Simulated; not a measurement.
# Au3Cd3Ce3, PBE: a self-consistent calculation at fixed positions

Program: an electronic-structure code (development build), plane waves with its own PAW datasets. The cell is strained, with displaced atoms. It was generated, and needn't be a real material.

## Input

Lengths are in Å, energies in eV and positions fractional. Keys for the starting density, mixing and convergence are left out.

```yaml
crystal:
  lattice:
    - [7.923883, 0.011041, 0.011898]
    - [-3.95238, 6.872965, -0.013647]
    - [0.006231, -0.004655, 4.161295]
  atoms:
    - { symbol: Au, position: [0.005315, 0.989616, 0.985858] }
    - { symbol: Cd, position: [0.728957, 0.00413, 0.488186] }
    - { symbol: Cd, position: [0.282393, 0.279639, 0.535725] }
    - { symbol: Cd, position: [0.999934, 0.749561, 0.437056] }
    - { symbol: Au, position: [0.300111, 0.638632, 0.549395] }
    - { symbol: Au, position: [0.67452, 0.354984, 0.533782] }
    - { symbol: Ce, position: [0.427125, 0.008481, 0.028086] }
    - { symbol: Ce, position: [0.605021, 0.609654, 0.041999] }
    - { symbol: Ce, position: [0.011643, 0.38551, 0.980312] }
kpoints:
  mp_grid: { grid: [3, 3, 4], shift: [0.0, 0.5, 0.0] }
magnetization:
  spin_polarized: false
scf:
  occupations: { method: fermi_dirac }
  lower_state_search: "off"
hamiltonian:
  pseudopotentials: { kind: paw }
  xc: pbe
basis:
  ecutwfc: 420
```

## Result

- Free energy: -83942.6196 eV per cell, -9326.9577 eV per atom (its zero depends on the PAW datasets)
- Energy extrapolated to zero smearing: -83942.2263 eV per cell
- Valence electrons: 153
- k-points at the start of the run: 19
- Spin: not polarised

Electrons near each atom are the smooth valence density's integral over a sphere (radii in Å: Au 1.40, Cd 1.40, Ce 1.40). The spheres may overlap, only waves up to 11 Å⁻¹ are summed, and the values aren't ionic charges.

| Atom | Electrons |
|---|---|
| Au 1 | 17.86 |
| Cd 2 | 18.80 |
| Cd 3 | 18.81 |
| Cd 4 | 18.80 |
| Au 5 | 17.91 |
| Au 6 | 17.87 |
| Ce 7 | 9.25 |
| Ce 8 | 9.28 |
| Ce 9 | 9.30 |

Long-wave Fourier components of the smooth valence density, as its integral over the cell times exp(-iG·r), in electrons:

| h k l | d, Å | Re | Im |
|---|---|---|---|
| 0 1 0 | 6.878 | 5.34 | -0.21 |
| 1 0 0 | 6.875 | 9.56 | -0.45 |
| 1 -1 0 | 6.858 | 10.6 | -0.77 |
| 0 0 1 | 4.161 | -39.5 | 2.89 |
| 1 1 0 | 3.974 | 15.3 | 27.5 |
| 1 -2 0 | 3.964 | 10.7 | 15.3 |
| 2 -1 0 | 3.962 | 17.9 | -19.0 |
| 0 1 -1 | 3.564 | 5.02 | 7.15 |
| 1 -1 1 | 3.563 | 3.56 | 0.71 |
| 1 0 1 | 3.562 | 16.9 | -4.78 |
| 1 0 -1 | 3.558 | 4.23 | 4.78 |
| 0 1 1 | 3.557 | 23.8 | -3.46 |
| 1 -1 -1 | 3.552 | 16.3 | 0.35 |
| 0 2 0 | 3.439 | 1.20 | 5.44 |

This state isn't known to be the ground state.
